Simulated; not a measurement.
# LuPb3, a composed functional: a self-consistent calculation at fixed positions

Program: an electronic-structure code (development build), plane waves with its own PAW datasets. The cell is a known structure type with other elements put in, at an estimated volume. It was generated, and needn't be a real material.

## Input

Lengths are in Å, energies in eV and positions fractional. Keys for the starting density, mixing and convergence are left out.

```yaml
crystal:
  lattice:
    - [4.868252, 0.0, 0.0]
    - [0.0, 4.868252, 0.0]
    - [0.0, 0.0, 4.868252]
  atoms:
    - { symbol: Lu, position: [0.0, 0.0, 0.0] }
    - { symbol: Pb, position: [0.0, 0.5, 0.5] }
    - { symbol: Pb, position: [0.5, 0.0, 0.5] }
    - { symbol: Pb, position: [0.5, 0.5, 0.0] }
kpoints:
  mp_grid: { grid: [4, 4, 4], shift: [0.5, 0.5, 0.5] }
magnetization:
  spin_polarized: false
scf:
  occupations: { method: fermi_dirac, width: 0.0797 }
  lower_state_search: "off"
hamiltonian:
  pseudopotentials: { kind: paw }
  xc: { exchange: { rpw86: 0.11, b88: 0.89 }, correlation: lyp }
basis:
  ecutwfc: 420
```

## Result

- Free energy: -50577.4800 eV per cell, -12644.3700 eV per atom (its zero depends on the PAW datasets)
- Energy extrapolated to zero smearing: -50577.4483 eV per cell
- Valence electrons: 67
- k-points at the start of the run: 4
- Spin: not polarised

Electrons near each atom are the smooth valence density's integral over a sphere (radii in Å: Lu 1.40, Pb 1.40). The spheres may overlap, only waves up to 11 Å⁻¹ are summed, and the values aren't ionic charges.

| Atom | Electrons |
|---|---|
| Lu 1 | 22.76 |
| Pb 2 | 12.09 |
| Pb 3 | 12.09 |
| Pb 4 | 12.09 |

Long-wave Fourier components of the smooth valence density, as its integral over the cell times exp(-iG·r), in electrons:

| h k l | d, Å | Re | Im |
|---|---|---|---|
| 0 0 1 | 4.868 | 10.3 | 0.00 |
| 0 1 0 | 4.868 | 10.3 | 0.00 |
| 1 0 0 | 4.868 | 10.3 | 0.00 |
| 0 1 1 | 3.442 | 9.81 | 0.00 |
| 0 1 -1 | 3.442 | 9.81 | 0.00 |
| 1 0 1 | 3.442 | 9.81 | 0.00 |
| 1 0 -1 | 3.442 | 9.81 | 0.00 |
| 1 1 0 | 3.442 | 9.81 | 0.00 |
| 1 -1 0 | 3.442 | 9.81 | 0.00 |
| 1 1 1 | 2.811 | 37.4 | 0.00 |
| 1 1 -1 | 2.811 | 37.4 | 0.00 |
| 1 -1 1 | 2.811 | 37.4 | 0.00 |
| 1 -1 -1 | 2.811 | 37.4 | 0.00 |
| 0 0 2 | 2.434 | 32.3 | 0.00 |

This state isn't known to be the ground state.
